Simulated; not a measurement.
# Sn4Nb10Si2, PBE: a self-consistent calculation at fixed positions

Program: an electronic-structure code (development build), plane waves with its own PAW datasets. The cell matches entry 1528586 of the Crystallography Open Database, at 1.047 times its volume per atom.

## Input

Lengths are in Å, energies in eV and positions fractional. Keys for the starting density, mixing and convergence are left out.

```yaml
crystal:
  lattice:
    - [0.0, 0.0, 5.217276]
    - [5.35182, -5.35182, 2.608638]
    - [5.35182, 5.35182, -2.608638]
  atoms:
    - { symbol: Sn, position: [0.6683, 0.5, 0.8366] }
    - { symbol: Sn, position: [0.1683, 0.1634, 0.5] }
    - { symbol: Sn, position: [0.3317, 0.5, 0.1634] }
    - { symbol: Sn, position: [0.8317, 0.8366, 0.5] }
    - { symbol: Nb, position: [0.21346, 0.85692, 0.28384] }
    - { symbol: Nb, position: [0.07038, 0.71616, 0.85692] }
    - { symbol: Nb, position: [0.78654, 0.14308, 0.71616] }
    - { symbol: Nb, position: [0.92962, 0.28384, 0.14308] }
    - { symbol: Nb, position: [0.28654, 0.28384, 0.85692] }
    - { symbol: Nb, position: [0.42962, 0.85692, 0.71616] }
    - { symbol: Nb, position: [0.71346, 0.71616, 0.14308] }
    - { symbol: Nb, position: [0.57038, 0.14308, 0.28384] }
    - { symbol: Nb, position: [0.75, 0.5, 0.5] }
    - { symbol: Nb, position: [0.25, 0.5, 0.5] }
    - { symbol: Si, position: [0.25, 0.0, 0.0] }
    - { symbol: Si, position: [0.75, 0.0, 0.0] }
kpoints:
  mp_grid: { grid: [4, 3, 3], shift: [0.5, 0.0, 0.0] }
magnetization:
  spin_polarized: false
scf:
  occupations: { method: fermi_dirac }
  lower_state_search: "off"
hamiltonian:
  pseudopotentials: { kind: paw }
  xc: pbe
basis:
  ecutwfc: 420
```

## Result

- Free energy: -70896.8080 eV per cell, -4431.0505 eV per atom (its zero depends on the PAW datasets)
- Energy extrapolated to zero smearing: -70896.6428 eV per cell
- Valence electrons: 194
- k-points at the start of the run: 12
- Spin: not polarised

Electrons near each atom are the smooth valence density's integral over a sphere (radii in Å: Sn 1.40, Nb 1.40, Si 1.40). The spheres may overlap, only waves up to 11 Å⁻¹ are summed, and the values aren't ionic charges.

| Atom | Electrons |
|---|---|
| Sn 1 | 12.60 |
| Sn 2 | 12.60 |
| Sn 3 | 12.60 |
| Sn 4 | 12.60 |
| Nb 5 | 11.29 |
| Nb 6 | 11.29 |
| Nb 7 | 11.29 |
| Nb 8 | 11.29 |
| Nb 9 | 11.29 |
| Nb 10 | 11.29 |
| Nb 11 | 11.29 |
| Nb 12 | 11.29 |
| Nb 13 | 11.47 |
| Nb 14 | 11.47 |
| Si 15 | 3.71 |
| Si 16 | 3.71 |

Long-wave Fourier components of the smooth valence density, as its integral over the cell times exp(-iG·r), in electrons:

| h k l | d, Å | Re | Im |
|---|---|---|---|
| 0 0 1 | 7.569 | -9.75 | 0.00 |
| 0 1 0 | 7.569 | -9.75 | 0.00 |
| 0 1 -1 | 5.352 | -8.47 | 0.00 |
| 0 1 1 | 5.352 | -8.47 | 0.00 |
| 0 0 2 | 3.784 | -7.53 | 0.00 |
| 0 2 0 | 3.784 | -7.53 | 0.00 |
| 1 0 -2 | 3.527 | 9.72 | 0.00 |
| 1 1 -2 | 3.527 | -9.72 | 0.00 |
| 1 0 1 | 3.527 | -9.72 | 0.00 |
| 1 1 1 | 3.527 | 9.72 | 0.00 |
| 1 2 0 | 3.527 | -9.72 | 0.00 |
| 1 2 -1 | 3.527 | 9.72 | 0.00 |
| 1 -1 0 | 3.527 | 9.72 | 0.00 |
| 1 -1 -1 | 3.527 | -9.72 | 0.00 |

This state isn't known to be the ground state.
